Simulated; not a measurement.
# Ga2La, r2SCAN: a self-consistent calculation at fixed positions

Program: an electronic-structure code (development build), plane waves with its own PAW datasets. The cell is strained, with displaced atoms. It was generated, and needn't be a real material.

## Input

Lengths are in Å, energies in eV and positions fractional. Keys for the starting density, mixing and convergence are left out.

```yaml
crystal:
  lattice:
    - [4.403596, -0.11029, -0.053029]
    - [-2.297312, 3.87486, 0.263686]
    - [-0.054207, 0.279948, 4.543682]
  atoms:
    - { symbol: Ga, position: [0.362433, 0.683875, 0.517373] }
    - { symbol: Ga, position: [0.662045, 0.355553, 0.490387] }
    - { symbol: La, position: [0.967489, 0.994672, 0.995973] }
kpoints:
  mp_grid: { grid: [5, 5, 4], shift: [0.5, 0.5, 0.0] }
magnetization:
  spin_polarized: false
scf:
  occupations: { method: fermi_dirac }
  lower_state_search: "off"
hamiltonian:
  pseudopotentials: { kind: paw }
  xc: r2scan
basis:
  ecutwfc: 500
```

## Result

- Free energy: -13847.3102 eV per cell, -4615.7701 eV per atom (its zero depends on the PAW datasets)
- Energy extrapolated to zero smearing: -13847.2814 eV per cell
- Valence electrons: 37
- k-points at the start of the run: 51
- Spin: not polarised

Electrons near each atom are the smooth valence density's integral over a sphere (radii in Å: Ga 1.40, La 1.40). The spheres may overlap, only waves up to 11 Å⁻¹ are summed, and the values aren't ionic charges.

| Atom | Electrons |
|---|---|
| Ga 1 | 12.15 |
| Ga 2 | 12.14 |
| La 3 | 8.13 |

Long-wave Fourier components of the smooth valence density, as its integral over the cell times exp(-iG·r), in electrons:

| h k l | d, Å | Re | Im |
|---|---|---|---|
| 0 0 1 | 4.517 | -15.0 | 0.70 |
| 1 -1 0 | 3.887 | -2.51 | 0.59 |
| 0 1 0 | 3.795 | -4.97 | 1.50 |
| 1 0 0 | 3.729 | -6.68 | 2.03 |
| 0 1 1 | 3.098 | 12.2 | -0.96 |
| 1 -1 -1 | 3.070 | 12.7 | 1.21 |
| 1 0 1 | 2.939 | 15.4 | -0.35 |
| 1 -1 1 | 2.837 | 8.93 | 0.80 |
| 1 0 -1 | 2.816 | 12.5 | 0.13 |
| 0 1 -1 | 2.745 | 13.3 | -0.99 |
| 0 0 2 | 2.259 | 16.9 | -0.60 |
| 1 -2 0 | 2.240 | 16.7 | 2.81 |
| 2 -1 0 | 2.199 | 16.3 | 0.29 |
| 1 1 0 | 2.149 | 16.0 | -2.46 |

This state isn't known to be the ground state.
